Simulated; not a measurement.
# Ca, a composed functional: a self-consistent calculation at fixed positions

Program: an electronic-structure code (development build), plane waves with its own PAW datasets. The cell matches entry 9012731 of the Crystallography Open Database, at 0.965 times its volume per atom.

## Input

Lengths are in Å, energies in eV and positions fractional. Keys for the starting density, mixing and convergence are left out.

```yaml
crystal:
  lattice:
    - [0.0, 2.76717066, 2.76717066]
    - [2.76717066, 0.0, 2.76717066]
    - [2.76717066, 2.76717066, 0.0]
  atoms:
    - { symbol: Ca, position: [0.0, 0.0, 0.0] }
kpoints:
  mp_grid: { grid: [6, 6, 6], shift: [0.0, 0.0, 0.0] }
magnetization:
  spin_polarized: false
scf:
  occupations: { method: fermi_dirac }
hamiltonian:
  pseudopotentials: { kind: paw }
  xc: { exchange: { rpw86: 0.59, b88: 0.41 }, correlation: pbesol }
basis:
  ecutwfc: 420
```

## Result

- Free energy: -1833.2951 eV per cell, -1833.2951 eV per atom (its zero depends on the PAW datasets)
- Energy extrapolated to zero smearing: -1833.2669 eV per cell
- Valence electrons: 10
- k-points at the start of the run: 16
- Spin: not polarised

Electrons near each atom are the smooth valence density's integral over a sphere (radii in Å: Ca 1.40). The spheres may overlap, only waves up to 11 Å⁻¹ are summed, and the values aren't ionic charges.

| Atom | Electrons |
|---|---|
| Ca 1 | 8.35 |

Long-wave Fourier components of the smooth valence density, as its integral over the cell times exp(-iG·r), in electrons:

| h k l | d, Å | Re | Im |
|---|---|---|---|
| 0 0 1 | 3.195 | 5.79 | 0.00 |
| 0 1 0 | 3.195 | 5.79 | 0.00 |
| 1 0 0 | 3.195 | 5.79 | 0.00 |
| 1 1 1 | 3.195 | 5.79 | 0.00 |
| 0 1 1 | 2.767 | 5.24 | 0.00 |
| 1 0 1 | 2.767 | 5.24 | 0.00 |
| 1 1 0 | 2.767 | 5.24 | 0.00 |
| 0 1 -1 | 1.957 | 3.51 | 0.00 |
| 1 0 -1 | 1.957 | 3.51 | 0.00 |
| 1 1 2 | 1.957 | 3.51 | 0.00 |
| 1 2 1 | 1.957 | 3.51 | 0.00 |
| 1 -1 0 | 1.957 | 3.51 | 0.00 |
| 2 1 1 | 1.957 | 3.51 | 0.00 |
| 0 1 2 | 1.669 | 2.60 | 0.00 |

This state isn't known to be the ground state.
